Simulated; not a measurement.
# Ho4Sn2Ge4, r2SCAN: a self-consistent calculation at fixed positions

Program: an electronic-structure code (development build), plane waves with its own PAW datasets. The cell is a known structure type with other elements put in, then strained and with its atoms displaced. It was generated, and needn't be a real material.

## Input

Lengths are in Å, energies in eV and positions fractional. Keys for the starting density, mixing and convergence are left out.

```yaml
crystal:
  lattice:
    - [7.088348, -0.023125, -0.014665]
    - [-0.023125, 7.262478, 0.12069]
    - [-0.008408, 0.069194, 4.273439]
  atoms:
    - { symbol: Ho, position: [0.17581, 0.679325, 0.488242], spin: 4.0 }
    - { symbol: Ho, position: [0.335911, 0.168266, 0.490119], spin: 4.0 }
    - { symbol: Ho, position: [0.818951, 0.333404, 0.495303], spin: 4.0 }
    - { symbol: Ho, position: [0.679613, 0.821205, 0.496835], spin: 4.0 }
    - { symbol: Sn, position: [0.003379, 0.008794, 0.990918], spin: 0.0 }
    - { symbol: Sn, position: [0.500176, 0.502459, 0.002665], spin: 0.0 }
    - { symbol: Ge, position: [0.376254, 0.876723, 0.995113], spin: 0.0 }
    - { symbol: Ge, position: [0.131969, 0.374867, 0.001174], spin: 0.0 }
    - { symbol: Ge, position: [0.622278, 0.119475, 0.992881], spin: 0.0 }
    - { symbol: Ge, position: [0.882876, 0.617401, 0.00878], spin: 0.0 }
kpoints:
  mp_grid: { grid: [3, 3, 4], shift: [0.0, 0.0, 0.0] }
magnetization:
  spin_polarized: true
scf:
  occupations: { method: fermi_dirac }
hamiltonian:
  pseudopotentials: { kind: paw }
  xc: r2scan
basis:
  ecutwfc: 500
```

## Result

- Free energy: -74624.2467 eV per cell, -7462.4247 eV per atom (its zero depends on the PAW datasets)
- Energy extrapolated to zero smearing: -74624.0947 eV per cell
- Valence electrons: 168
- k-points at the start of the run: 19
- Spin: collinear
- Total spin moment of the cell: about 14.9 μB

Electrons near each atom are the smooth valence density's integral over a sphere (radii in Å: Ho 1.40, Sn 1.40, Ge 1.40). The spheres may overlap, only waves up to 11 Å⁻¹ are summed, and the values aren't ionic charges. The spin moments are the program's own, from other spheres that don't overlap.

| Atom | Electrons | Spin moment, μB |
|---|---|---|
| Ho 1 | 18.88 | 3.74 |
| Ho 2 | 18.87 | 3.75 |
| Ho 3 | 18.87 | 3.73 |
| Ho 4 | 18.87 | 3.73 |
| Sn 5 | 12.28 | -0.01 |
| Sn 6 | 12.30 | -0.01 |
| Ge 7 | 13.21 | -0.02 |
| Ge 8 | 13.18 | -0.02 |
| Ge 9 | 13.21 | -0.02 |
| Ge 10 | 13.20 | -0.02 |

Long-wave Fourier components of the smooth valence density, as its integral over the cell times exp(-iG·r), in electrons:

| h k l | d, Å | Re | Im |
|---|---|---|---|
| 0 1 0 | 7.260 | -0.14 | 0.56 |
| 1 0 0 | 7.088 | -1.58 | -0.04 |
| 1 -1 0 | 5.088 | -17.5 | -2.85 |
| 1 1 0 | 5.056 | -16.7 | -0.46 |
| 0 0 1 | 4.272 | 1.17 | -2.47 |
| 0 1 1 | 3.736 | 0.61 | 0.31 |
| 1 0 -1 | 3.665 | 1.83 | -1.50 |
| 1 0 1 | 3.652 | 0.04 | -2.42 |
| 0 1 -1 | 3.630 | -0.49 | -3.48 |
| 0 2 0 | 3.630 | -13.5 | -1.05 |
| 2 0 0 | 3.544 | -15.8 | 0.58 |
| 1 -1 -1 | 3.314 | 10.3 | 3.04 |
| 1 1 1 | 3.296 | 8.48 | 0.86 |
| 1 -2 0 | 3.239 | 13.3 | 0.25 |

This state isn't known to be the ground state. An open f shell has many self-consistent states, and a run often ends in a higher one.
